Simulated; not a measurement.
# Sr2VO2Br2, r2SCAN: a self-consistent calculation at fixed positions

Program: an electronic-structure code (development build), plane waves with its own PAW datasets. The cell is a known structure type with other elements put in, at an estimated volume. It was generated, and needn't be a real material.

## Input

Lengths are in Å, energies in eV and positions fractional. Keys for the starting density, mixing and convergence are left out.

```yaml
crystal:
  lattice:
    - [0.0, 3.94861263, 0.0]
    - [3.94861263, 0.0, 0.0]
    - [1.97430631, 1.97430631, -8.4770004]
  atoms:
    - { symbol: Sr, position: [0.395, 0.395, 0.21] }
    - { symbol: Sr, position: [0.605, 0.605, 0.79] }
    - { symbol: V, position: [0.0, 0.0, 0.0] }
    - { symbol: O, position: [0.5, 0.0, 0.0] }
    - { symbol: O, position: [0.0, 0.5, 0.0] }
    - { symbol: Br, position: [0.147, 0.147, 0.706] }
    - { symbol: Br, position: [0.853, 0.853, 0.294] }
kpoints:
  mp_grid: { grid: [5, 5, 2], shift: [0.0, 0.0, 0.5] }
magnetization:
  spin_polarized: true
scf:
  occupations: { method: fermi_dirac }
hamiltonian:
  pseudopotentials: { kind: paw }
  xc: r2scan
basis:
  ecutwfc: 500
```

## Result

- Free energy: -16760.4572 eV per cell, -2394.3510 eV per atom (its zero depends on the PAW datasets)
- Energy extrapolated to zero smearing: -16760.4246 eV per cell
- Valence electrons: 59
- k-points at the start of the run: 15
- Spin: collinear
- Total spin moment of the cell: about 2.9 μB

Electrons near each atom are the smooth valence density's integral over a sphere (radii in Å: Sr 1.40, V 1.40, O 0.95, Br 1.40). The spheres may overlap, only waves up to 11 Å⁻¹ are summed, and the values aren't ionic charges. The spin moments are the program's own, from other spheres that don't overlap.

| Atom | Electrons | Spin moment, μB |
|---|---|---|
| Sr 1 | 8.16 | 0.02 |
| Sr 2 | 8.16 | 0.02 |
| V 3 | 12.99 | 1.81 |
| O 4 | 5.78 | 0.06 |
| O 5 | 5.78 | 0.06 |
| Br 6 | 6.34 | 0.01 |
| Br 7 | 6.34 | 0.01 |

Long-wave Fourier components of the smooth valence density, as its integral over the cell times exp(-iG·r), in electrons:

| h k l | d, Å | Re | Im |
|---|---|---|---|
| 0 0 1 | 8.477 | 24.9 | 0.00 |
| 0 0 2 | 4.239 | 1.91 | 0.00 |
| 0 1 0 | 3.846 | 5.23 | 0.00 |
| 0 1 1 | 3.846 | 5.23 | 0.00 |
| 1 0 0 | 3.846 | 5.23 | 0.00 |
| 1 0 1 | 3.846 | 5.23 | 0.00 |
| 0 1 2 | 3.237 | 6.63 | 0.00 |
| 0 1 -1 | 3.237 | 6.63 | 0.00 |
| 1 0 2 | 3.237 | 6.63 | 0.00 |
| 1 0 -1 | 3.237 | 6.63 | 0.00 |
| 0 0 3 | 2.826 | 14.6 | 0.00 |
| 1 1 1 | 2.792 | 12.7 | 0.00 |
| 1 -1 0 | 2.792 | 12.7 | 0.00 |
| 1 1 0 | 2.652 | 0.05 | 0.00 |

This state isn't known to be the ground state.
